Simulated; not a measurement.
# Pd2Mn6N2, PBEsol: a self-consistent calculation at fixed positions

Program: an electronic-structure code (development build), plane waves with its own PAW datasets. The cell is strained, with displaced atoms. It was generated, and needn't be a real material.

## Input

Lengths are in Å, energies in eV and positions fractional. Keys for the starting density, mixing and convergence are left out.

```yaml
crystal:
  lattice:
    - [4.028502, -0.003433, -3.983138]
    - [-0.018947, 4.037121, -0.015514]
    - [4.047882, -0.034462, 4.002519]
  atoms:
    - { symbol: Pd, position: [0.993853, 0.994075, 0.008616] }
    - { symbol: Pd, position: [0.483956, 0.99285, 0.504066] }
    - { symbol: Mn, position: [0.244474, 0.500908, 0.743153] }
    - { symbol: Mn, position: [0.735285, 0.503511, 0.244414] }
    - { symbol: Mn, position: [0.007492, 0.002468, 0.475576] }
    - { symbol: Mn, position: [0.497266, 0.012242, 0.990835] }
    - { symbol: Mn, position: [0.260926, 0.518169, 0.25033] }
    - { symbol: Mn, position: [0.751784, 0.500998, 0.763657] }
    - { symbol: "N", position: [0.000606, 0.491691, 0.506534] }
    - { symbol: "N", position: [0.505761, 0.514949, 0.007145] }
kpoints:
  mp_grid: { grid: [3, 5, 3], shift: [0.5, 0.0, 0.5] }
magnetization:
  spin_polarized: false
scf:
  occupations: { method: fermi_dirac, width: 0.0418 }
  lower_state_search: "off"
hamiltonian:
  pseudopotentials: { kind: paw }
  xc: pbesol
basis:
  ecutwfc: 420
```

## Result

- Free energy: -37780.6372 eV per cell, -3778.0637 eV per atom (its zero depends on the PAW datasets)
- Energy extrapolated to zero smearing: -37780.5825 eV per cell
- Valence electrons: 136
- k-points at the start of the run: 23
- Spin: not polarised

Electrons near each atom are the smooth valence density's integral over a sphere (radii in Å: Pd 1.40, Mn 1.40, N 1.02). The spheres may overlap, only waves up to 11 Å⁻¹ are summed, and the values aren't ionic charges.

| Atom | Electrons |
|---|---|
| Pd 1 | 17.21 |
| Pd 2 | 17.22 |
| Mn 3 | 14.62 |
| Mn 4 | 14.71 |
| Mn 5 | 14.61 |
| Mn 6 | 14.63 |
| Mn 7 | 14.70 |
| Mn 8 | 14.67 |
| N 9 | 4.94 |
| N 10 | 5.05 |

Long-wave Fourier components of the smooth valence density, as its integral over the cell times exp(-iG·r), in electrons:

| h k l | d, Å | Re | Im |
|---|---|---|---|
| 0 0 1 | 5.692 | 1.13 | -1.80 |
| 1 0 0 | 5.665 | -1.48 | -1.72 |
| 1 0 1 | 4.038 | -3.87 | 3.68 |
| 0 1 0 | 4.037 | -3.87 | 1.98 |
| 1 0 -1 | 3.993 | -3.85 | 5.27 |
| 0 1 -1 | 3.312 | -2.18 | 1.18 |
| 1 -1 0 | 3.289 | 0.32 | -1.61 |
| 1 1 0 | 3.286 | 2.33 | -1.69 |
| 0 1 1 | 3.274 | 0.67 | -1.66 |
| 1 -1 1 | 2.868 | 8.77 | -6.16 |
| 1 1 -1 | 2.850 | 8.64 | 8.05 |
| 0 0 2 | 2.846 | 8.00 | 2.03 |
| 1 1 1 | 2.842 | 8.18 | -4.55 |
| 2 0 0 | 2.832 | 8.36 | 1.25 |

This state isn't known to be the ground state.
